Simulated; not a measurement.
# MnBi2Te4, a composed functional: a self-consistent calculation at fixed positions

Program: an electronic-structure code (development build), plane waves with its own PAW datasets. The cell is strained, with displaced atoms. It was generated, and needn't be a real material.

## Input

Lengths are in Å, energies in eV and positions fractional. Keys for the starting density, mixing and convergence are left out.

```yaml
crystal:
  lattice:
    - [2.163713, 3.745579, -0.000394]
    - [-2.164231, 3.745879, -0.000706]
    - [0.001154, -2.499152, 13.632789]
  atoms:
    - { symbol: Mn, position: [0.001584, 0.998993, 0.996234] }
    - { symbol: Bi, position: [0.430792, 0.423193, 0.28096] }
    - { symbol: Bi, position: [0.572826, 0.592083, 0.719859] }
    - { symbol: Te, position: [0.146666, 0.134928, 0.398813] }
    - { symbol: Te, position: [0.872712, 0.878196, 0.604336] }
    - { symbol: Te, position: [0.291921, 0.279226, 0.879281] }
    - { symbol: Te, position: [0.709966, 0.702908, 0.118302] }
kpoints:
  mp_grid: { grid: [5, 5, 2], shift: [0.0, 0.0, 0.5] }
magnetization:
  spin_polarized: false
scf:
  occupations: { method: gaussian, width: 0.0654 }
  lower_state_search: "off"
hamiltonian:
  pseudopotentials: { kind: paw }
  xc:
    exchange: { pbe: { weight: 1.0, kappa: 0.622, mu: 0.187 } }
    correlation: lda
basis:
  ecutwfc: 420
```

## Result

- Free energy: -56799.8269 eV per cell, -8114.2610 eV per atom (its zero depends on the PAW datasets)
- Energy extrapolated to zero smearing: -56799.8008 eV per cell
- Valence electrons: 109
- k-points at the start of the run: 25
- Spin: not polarised

Electrons near each atom are the smooth valence density's integral over a sphere (radii in Å: Mn 1.40, Bi 1.40, Te 1.40). The spheres may overlap, only waves up to 11 Å⁻¹ are summed, and the values aren't ionic charges.

| Atom | Electrons |
|---|---|
| Mn 1 | 13.97 |
| Bi 2 | 12.75 |
| Bi 3 | 12.76 |
| Te 4 | 14.15 |
| Te 5 | 14.16 |
| Te 6 | 14.10 |
| Te 7 | 14.08 |

Long-wave Fourier components of the smooth valence density, as its integral over the cell times exp(-iG·r), in electrons:

| h k l | d, Å | Re | Im |
|---|---|---|---|
| 0 0 1 | 13.632 | 7.13 | 0.78 |
| 0 0 2 | 6.816 | -0.28 | 0.65 |
| 0 0 3 | 4.544 | 17.6 | 0.17 |
| 0 1 0 | 3.732 | 5.25 | -0.07 |
| 1 0 0 | 3.732 | 3.19 | -0.76 |
| 1 1 -1 | 3.730 | 1.98 | -1.00 |
| 0 1 -1 | 3.687 | 3.13 | -1.59 |
| 1 0 -1 | 3.686 | 2.85 | -0.17 |
| 1 1 0 | 3.684 | 0.76 | -1.44 |
| 0 1 1 | 3.518 | -5.35 | 2.38 |
| 1 0 1 | 3.518 | -3.97 | 1.71 |
| 1 1 -2 | 3.518 | -4.59 | 1.67 |
| 0 0 4 | 3.408 | -14.4 | 1.00 |
| 0 1 -2 | 3.408 | -9.06 | -1.55 |

This state isn't known to be the ground state.
